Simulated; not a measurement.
# Sn4Co8S8, PBE: a self-consistent calculation at fixed positions

Program: an electronic-structure code (development build), plane waves with its own PAW datasets. The cell is a slab in vacuum. It was generated, and needn't be a real material.

## Input

Lengths are in Å, energies in eV and positions fractional. Keys for the starting density, mixing and convergence are left out.

```yaml
crystal:
  lattice:
    - [3.638679, 0.0, 0.0]
    - [0.050724, 3.641262, 0.0]
    - [0.0, 0.0, 37.602176]
  atoms:
    - { symbol: Sn, position: [0.57271, 0.446881, 0.147899] }
    - { symbol: Sn, position: [0.02873, 0.921106, 0.324587] }
    - { symbol: Sn, position: [0.595928, 0.38539, 0.498071] }
    - { symbol: Sn, position: [0.124117, 0.914333, 0.673531] }
    - { symbol: Co, position: [0.067913, 0.402329, 0.062232] }
    - { symbol: Co, position: [0.587224, 0.909207, 0.238032] }
    - { symbol: Co, position: [0.045051, 0.454592, 0.40951] }
    - { symbol: Co, position: [0.575206, 0.927896, 0.584906] }
    - { symbol: Co, position: [0.601439, 0.908228, 0.068305] }
    - { symbol: Co, position: [0.121042, 0.418067, 0.233148] }
    - { symbol: Co, position: [0.608756, 0.924577, 0.40607] }
    - { symbol: Co, position: [0.075886, 0.403851, 0.58648] }
    - { symbol: S, position: [0.535917, 0.416135, 0.023186] }
    - { symbol: S, position: [0.128703, 0.931977, 0.195285] }
    - { symbol: S, position: [0.583527, 0.402205, 0.374362] }
    - { symbol: S, position: [0.123487, 0.882053, 0.544468] }
    - { symbol: S, position: [0.097569, 0.917946, 0.102578] }
    - { symbol: S, position: [0.521062, 0.455656, 0.275228] }
    - { symbol: S, position: [0.069828, 0.931997, 0.448565] }
    - { symbol: S, position: [0.60935, 0.453534, 0.621852] }
kpoints:
  mp_grid: { grid: [5, 5, 1], shift: [0.0, 0.5, 0.0] }
magnetization:
  spin_polarized: false
scf:
  occupations: { method: fermi_dirac }
  lower_state_search: "off"
hamiltonian:
  pseudopotentials: { kind: paw }
  xc: pbe
basis:
  ecutwfc: 420
```

## Result

- Free energy: -72323.3450 eV per cell, -3616.1672 eV per atom (its zero depends on the PAW datasets)
- Energy extrapolated to zero smearing: -72322.9392 eV per cell
- Valence electrons: 240
- k-points at the start of the run: 13
- Spin: not polarised

Electrons near each atom are the smooth valence density's integral over a sphere (radii in Å: Sn 1.40, Co 1.39, S 1.32). The spheres may overlap, only waves up to 11 Å⁻¹ are summed, and the values aren't ionic charges.

| Atom | Electrons |
|---|---|
| Sn 1 | 11.97 |
| Sn 2 | 11.96 |
| Sn 3 | 11.96 |
| Sn 4 | 11.94 |
| Co 5 | 16.83 |
| Co 6 | 16.86 |
| Co 7 | 17.07 |
| Co 8 | 16.96 |
| Co 9 | 16.87 |
| Co 10 | 16.95 |
| Co 11 | 17.12 |
| Co 12 | 16.95 |
| S 13 | 5.22 |
| S 14 | 5.41 |
| S 15 | 5.68 |
| S 16 | 5.38 |
| S 17 | 5.52 |
| S 18 | 5.47 |
| S 19 | 5.39 |
| S 20 | 5.51 |

Long-wave Fourier components of the smooth valence density, as its integral over the cell times exp(-iG·r), in electrons:

| h k l | d, Å | Re | Im |
|---|---|---|---|
| 0 0 1 | 37.602 | -49.8 | -76.2 |
| 0 0 2 | 18.801 | 20.2 | -51.3 |
| 0 0 3 | 12.534 | 11.5 | -3.38 |
| 0 0 4 | 9.400 | -19.9 | -20.8 |
| 0 0 5 | 7.520 | 35.8 | -45.4 |
| 0 0 6 | 6.267 | -71.7 | -35.0 |
| 0 0 7 | 5.372 | -7.08 | 18.5 |
| 0 0 8 | 4.700 | -19.9 | 8.94 |
| 0 0 9 | 4.178 | -15.8 | -15.1 |
| 0 0 10 | 3.760 | 9.49 | 8.47 |
| 0 1 0 | 3.641 | -0.21 | 2.09 |
| 1 0 0 | 3.638 | 0.34 | 2.98 |
| 0 1 1 | 3.624 | -5.34 | 3.69 |
| 0 1 -1 | 3.624 | -6.62 | -8.06 |

This state isn't known to be the ground state.
